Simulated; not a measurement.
# La2Al2O6, a composed functional: a self-consistent calculation at fixed positions

Program: an electronic-structure code (development build), plane waves with its own PAW datasets. The cell is strained, with displaced atoms. It was generated, and needn't be a real material.

## Input

Lengths are in Å, energies in eV and positions fractional. Keys for the starting density, mixing and convergence are left out.

```yaml
crystal:
  lattice:
    - [2.744993, 1.584756, 4.467088]
    - [-2.744817, 1.584665, 4.467012]
    - [1.0e-05, -3.169302, 4.467008]
  atoms:
    - { symbol: La, position: [0.248166, 0.243064, 0.25226] }
    - { symbol: La, position: [0.728938, 0.760045, 0.76465] }
    - { symbol: Al, position: [0.99372, 0.980107, 0.008094] }
    - { symbol: Al, position: [0.504609, 0.507936, 0.484115] }
    - { symbol: O, position: [0.785293, 0.738193, 0.255275] }
    - { symbol: O, position: [0.281081, 0.775708, 0.708625] }
    - { symbol: O, position: [0.753673, 0.25896, 0.781347] }
    - { symbol: O, position: [0.251698, 0.254168, 0.753607] }
    - { symbol: O, position: [0.760238, 0.192601, 0.297549] }
    - { symbol: O, position: [0.267201, 0.776816, 0.205871] }
kpoints:
  mp_grid: { grid: [2, 2, 2], shift: [0, 0, 0] }
magnetization:
  spin_polarized: false
scf:
  occupations: { method: fermi_dirac }
hamiltonian:
  pseudopotentials: { kind: paw }
  xc: { preset: r2scan0, exx: 0.202 }
basis:
  ecutwfc: 500
```

## Result

The hybrid ran on the mesh above. Its free energy and density were then corrected to a 4×4×4 mesh, by adding the change that an r2SCAN run showed between the two meshes.

- Free energy: -17038.8267 eV per cell, -1703.8827 eV per atom (its zero depends on the PAW datasets)
- Valence electrons: 64
- k-points at the start of the run: 8
- Spin: not polarised

Electrons near each atom are the smooth valence density's integral over a sphere (radii in Å: La 1.40, Al 1.40, O 0.95). The spheres may overlap, only waves up to 11 Å⁻¹ are summed, and the values aren't ionic charges.

| Atom | Electrons |
|---|---|
| La 1 | 8.04 |
| La 2 | 8.08 |
| Al 3 | 4.12 |
| Al 4 | 3.09 |
| O 5 | 5.86 |
| O 6 | 5.82 |
| O 7 | 5.81 |
| O 8 | 5.78 |
| O 9 | 5.81 |
| O 10 | 5.84 |

Long-wave Fourier components of the smooth valence density, as the integral over the cell of the density times exp(-iG·r), in electrons:

| h k l | d, Å | Re | Im |
|---|---|---|---|
| 1 0 0 | 4.481 | -0.81 | 0.02 |
| 0 1 0 | 4.481 | 3.58 | 0.36 |
| 0 0 1 | 4.480 | 0.03 | 0.02 |
| 1 1 1 | 4.467 | 2.26 | -0.24 |
| 1 0 1 | 3.877 | 0.70 | -2.90 |
| 0 1 1 | 3.877 | 0.93 | -0.80 |
| 1 1 0 | 3.877 | 0.30 | -1.78 |
| 1 -1 0 | 2.745 | -1.23 | 0.89 |
| 1 0 -1 | 2.745 | -1.19 | 1.67 |
| 0 1 -1 | 2.745 | -2.19 | 2.02 |
| 2 1 1 | 2.739 | -1.03 | 2.85 |
| 1 2 1 | 2.739 | -1.26 | -1.63 |
| 1 1 2 | 2.739 | -0.60 | -0.14 |
| 1 -1 -1 | 2.341 | 0.84 | -0.16 |

This state isn't known to be the ground state.
